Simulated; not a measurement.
# Ba3In2Cl2O5, PBE: a self-consistent calculation at fixed positions

Program: an electronic-structure code (development build), plane waves with its own PAW datasets. The cell is strained, with displaced atoms. It was generated, and needn't be a real material.

## Input

Lengths are in Å, energies in eV and positions fractional. Keys for the starting density, mixing and convergence are left out.

```yaml
crystal:
  lattice:
    - [0.005846, 4.261929, -0.000419]
    - [4.248222, 0.005846, 0.011899]
    - [2.092019, 2.135121, -12.467741]
  atoms:
    - { symbol: Ba, position: [0.505775, 0.495943, 0.991784] }
    - { symbol: Ba, position: [0.33354, 0.352782, 0.32551] }
    - { symbol: Ba, position: [0.651119, 0.658034, 0.671929] }
    - { symbol: In, position: [0.097228, 0.085762, 0.832471] }
    - { symbol: In, position: [0.91688, 0.898281, 0.163619] }
    - { symbol: Cl, position: [0.214134, 0.218422, 0.581412] }
    - { symbol: Cl, position: [0.771095, 0.808262, 0.41139] }
    - { symbol: O, position: [0.59555, 0.09741, 0.811935] }
    - { symbol: O, position: [0.105296, 0.591245, 0.816244] }
    - { symbol: O, position: [0.425602, 0.907317, 0.187101] }
    - { symbol: O, position: [0.926536, 0.390731, 0.181032] }
    - { symbol: O, position: [0.988389, 0.006485, 0.999525] }
kpoints:
  mp_grid: { grid: [4, 4, 2], shift: [0.5, 0.5, 0.0] }
magnetization:
  spin_polarized: false
scf:
  occupations: { method: fermi_dirac }
  lower_state_search: "off"
hamiltonian:
  pseudopotentials: { kind: paw }
  xc: pbe
basis:
  ecutwfc: 420
```

## Result

- Free energy: -34054.2524 eV per cell, -2837.8544 eV per atom (its zero depends on the PAW datasets)
- Energy extrapolated to zero smearing: -34054.2523 eV per cell
- Valence electrons: 100
- k-points at the start of the run: 16
- Spin: not polarised

Electrons near each atom are the smooth valence density's integral over a sphere (radii in Å: Ba 1.40, In 1.40, Cl 1.28, O 0.95). The spheres may overlap, only waves up to 11 Å⁻¹ are summed, and the values aren't ionic charges.

| Atom | Electrons |
|---|---|
| Ba 1 | 7.33 |
| Ba 2 | 7.40 |
| Ba 3 | 7.39 |
| In 4 | 11.71 |
| In 5 | 11.74 |
| Cl 6 | 6.25 |
| Cl 7 | 6.26 |
| O 8 | 5.65 |
| O 9 | 5.65 |
| O 10 | 5.65 |
| O 11 | 5.64 |
| O 12 | 5.68 |

Long-wave Fourier components of the smooth valence density, as its integral over the cell times exp(-iG·r), in electrons:

| h k l | d, Å | Re | Im |
|---|---|---|---|
| 0 0 1 | 12.473 | 17.1 | 0.34 |
| 0 0 2 | 6.237 | -16.1 | 0.48 |
| 1 0 1 | 4.201 | 14.9 | -0.55 |
| 1 0 0 | 4.201 | 11.3 | -0.61 |
| 0 1 0 | 4.192 | 12.1 | -0.22 |
| 0 1 1 | 4.184 | 13.8 | -0.30 |
| 0 0 3 | 4.158 | -16.9 | 0.13 |
| 1 0 2 | 3.793 | 4.90 | 0.02 |
| 1 0 -1 | 3.792 | 3.48 | 1.12 |
| 0 1 -1 | 3.792 | 2.29 | 0.30 |
| 0 1 2 | 3.775 | 4.00 | -0.53 |
| 0 1 -2 | 3.244 | -8.47 | -0.57 |
| 1 0 3 | 3.241 | -7.80 | 0.81 |
| 1 0 -2 | 3.240 | -8.48 | 2.17 |

This state isn't known to be the ground state.
